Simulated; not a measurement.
# Gd4Ga4, a composed functional: a self-consistent calculation at fixed positions

Program: an electronic-structure code (development build), plane waves with its own PAW datasets. The cell is a known structure type with other elements put in, at an estimated volume. It was generated, and needn't be a real material.

## Input

Lengths are in Å, energies in eV and positions fractional. Keys for the starting density, mixing and convergence are left out.

```yaml
crystal:
  lattice:
    - [8.153837, 0.0, 0.0]
    - [0.0, 3.945504, 0.0]
    - [0.0, 0.0, 5.883485]
  atoms:
    - { symbol: Gd, position: [0.1791, 0.25, 0.3857] }
    - { symbol: Gd, position: [0.3209, 0.75, 0.8857] }
    - { symbol: Gd, position: [0.6791, 0.25, 0.1143] }
    - { symbol: Gd, position: [0.8209, 0.75, 0.6143] }
    - { symbol: Ga, position: [0.5371, 0.25, 0.6269] }
    - { symbol: Ga, position: [0.9629, 0.75, 0.1269] }
    - { symbol: Ga, position: [0.0371, 0.25, 0.8731] }
    - { symbol: Ga, position: [0.4629, 0.75, 0.3731] }
kpoints:
  mp_grid: { grid: [3, 5, 3], shift: [0.0, 0.5, 0.0] }
magnetization:
  spin_polarized: false
scf:
  occupations: { method: gaussian, width: 0.0149 }
  lower_state_search: "off"
hamiltonian:
  pseudopotentials: { kind: paw }
  xc: { exchange: { rpw86: 0.37, b88: 0.63 }, correlation: pbe }
basis:
  ecutwfc: 420
```

## Result

- Free energy: -52673.4147 eV per cell, -6584.1768 eV per atom (its zero depends on the PAW datasets)
- Energy extrapolated to zero smearing: -52673.4108 eV per cell
- Valence electrons: 124
- k-points at the start of the run: 12
- Spin: not polarised

Electrons near each atom are the smooth valence density's integral over a sphere (radii in Å: Gd 1.40, Ga 1.40). The spheres may overlap, only waves up to 11 Å⁻¹ are summed, and the values aren't ionic charges.

| Atom | Electrons |
|---|---|
| Gd 1 | 15.86 |
| Gd 2 | 15.86 |
| Gd 3 | 15.86 |
| Gd 4 | 15.86 |
| Ga 5 | 12.24 |
| Ga 6 | 12.24 |
| Ga 7 | 12.24 |
| Ga 8 | 12.24 |

Long-wave Fourier components of the smooth valence density, as its integral over the cell times exp(-iG·r), in electrons:

| h k l | d, Å | Re | Im |
|---|---|---|---|
| 1 0 1 | 4.771 | 11.9 | 0.00 |
| 1 0 -1 | 4.771 | 11.9 | 0.00 |
| 2 0 0 | 4.077 | 4.85 | 0.00 |
| 2 0 1 | 3.351 | -11.2 | 0.00 |
| 2 0 -1 | 3.351 | 11.2 | 0.00 |
| 0 1 1 | 3.277 | -2.09 | 0.00 |
| 0 1 -1 | 3.277 | 2.09 | 0.00 |
| 1 1 1 | 3.041 | 23.0 | 0.00 |
| 1 1 -1 | 3.041 | 23.0 | 0.00 |
| 1 -1 1 | 3.041 | -23.0 | 0.00 |
| 1 -1 -1 | 3.041 | -23.0 | 0.00 |
| 0 0 2 | 2.942 | 4.46 | 0.00 |
| 2 1 0 | 2.835 | -47.0 | 0.00 |
| 2 -1 0 | 2.835 | 47.0 | 0.00 |

A later search on this cell and these settings reached a state 8.3 meV per atom lower, so the state above isn't the ground state.
